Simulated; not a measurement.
# C4N2H4, a composed functional: a self-consistent calculation at fixed positions

Program: an electronic-structure code (development build), plane waves with its own PAW datasets. The system is an isolated atom, molecule or cluster in a periodic box.

## Input

Lengths are in Å, energies in eV and positions fractional. Keys for the starting density, mixing and convergence are left out.

```yaml
crystal:
  lattice:
    - [12.339412, 0.0, 0.0]
    - [0.0, 14.531792, 0.0]
    - [0.0, 0.0, 13.920158]
  atoms:
    - { symbol: C, position: [0.453928892, 0.53563825, 0.574450676] }
    - { symbol: C, position: [0.455887815, 0.58919976, 0.488913106] }
    - { symbol: "N", position: [0.506841835, 0.54811118, 0.412180612] }
    - { symbol: C, position: [0.549119636, 0.464009719, 0.420353498] }
    - { symbol: C, position: [0.539234856, 0.4127433, 0.508832099] }
    - { symbol: "N", position: [0.496053917, 0.454394313, 0.584918492] }
    - { symbol: H, position: [0.40922397, 0.570513373, 0.637246706] }
    - { symbol: H, position: [0.418491871, 0.652514765, 0.484351344] }
    - { symbol: H, position: [0.59077603, 0.433758303, 0.362753294] }
    - { symbol: H, position: [0.577996575, 0.347485235, 0.512984565] }
kpoints:
  mp_grid: { grid: [1, 1, 1], shift: [0, 0, 0] }
magnetization:
  spin_polarized: false
scf:
  occupations: { method: fermi_dirac }
hamiltonian:
  pseudopotentials: { kind: paw }
  xc:
    exchange: pbe
    correlation: pbe
    exx: { coeff: 0.269, omega: 0.192 }
basis:
  ecutwfc: 420
```

## Result

- Free energy: -1833.6998 eV per cell, -183.3700 eV per atom (its zero depends on the PAW datasets)
- Valence electrons: 30
- k-points at the start of the run: 1
- Spin: not polarised

Electrons near each atom are the smooth valence density's integral over a sphere (radii in Å: C 1.06, N 1.02, H 0.66). The spheres may overlap, only waves up to 11 Å⁻¹ are summed, and the values aren't ionic charges.

| Atom | Electrons |
|---|---|
| C 1 | 4.84 |
| C 2 | 4.75 |
| N 3 | 5.41 |
| C 4 | 4.81 |
| C 5 | 4.80 |
| N 6 | 5.55 |
| H 7 | 0.81 |
| H 8 | 0.95 |
| H 9 | 0.93 |
| H 10 | 0.91 |

Long-wave Fourier components of the smooth valence density, as its integral over the cell times exp(-iG·r), in electrons:

| h k l | d, Å | Re | Im |
|---|---|---|---|
| 0 1 0 | 14.532 | -26.6 | 0.14 |
| 0 0 1 | 13.920 | -26.2 | -0.25 |
| 1 0 0 | 12.339 | -28.0 | 0.03 |
| 0 1 1 | 10.052 | 23.7 | 0.11 |
| 0 1 -1 | 10.052 | 22.5 | -0.33 |
| 1 1 0 | 9.406 | 27.3 | -0.16 |
| 1 -1 0 | 9.406 | 22.4 | 0.06 |
| 1 0 1 | 9.234 | 26.2 | 0.23 |
| 1 0 -1 | 9.234 | 22.7 | -0.22 |
| 1 1 1 | 7.793 | -26.2 | -0.10 |
| 1 1 -1 | 7.793 | -21.5 | 0.30 |
| 1 -1 1 | 7.793 | -20.3 | -0.26 |
| 1 -1 -1 | 7.793 | -18.4 | 0.13 |
| 0 2 0 | 7.266 | 18.2 | -0.20 |

This state isn't known to be the ground state.
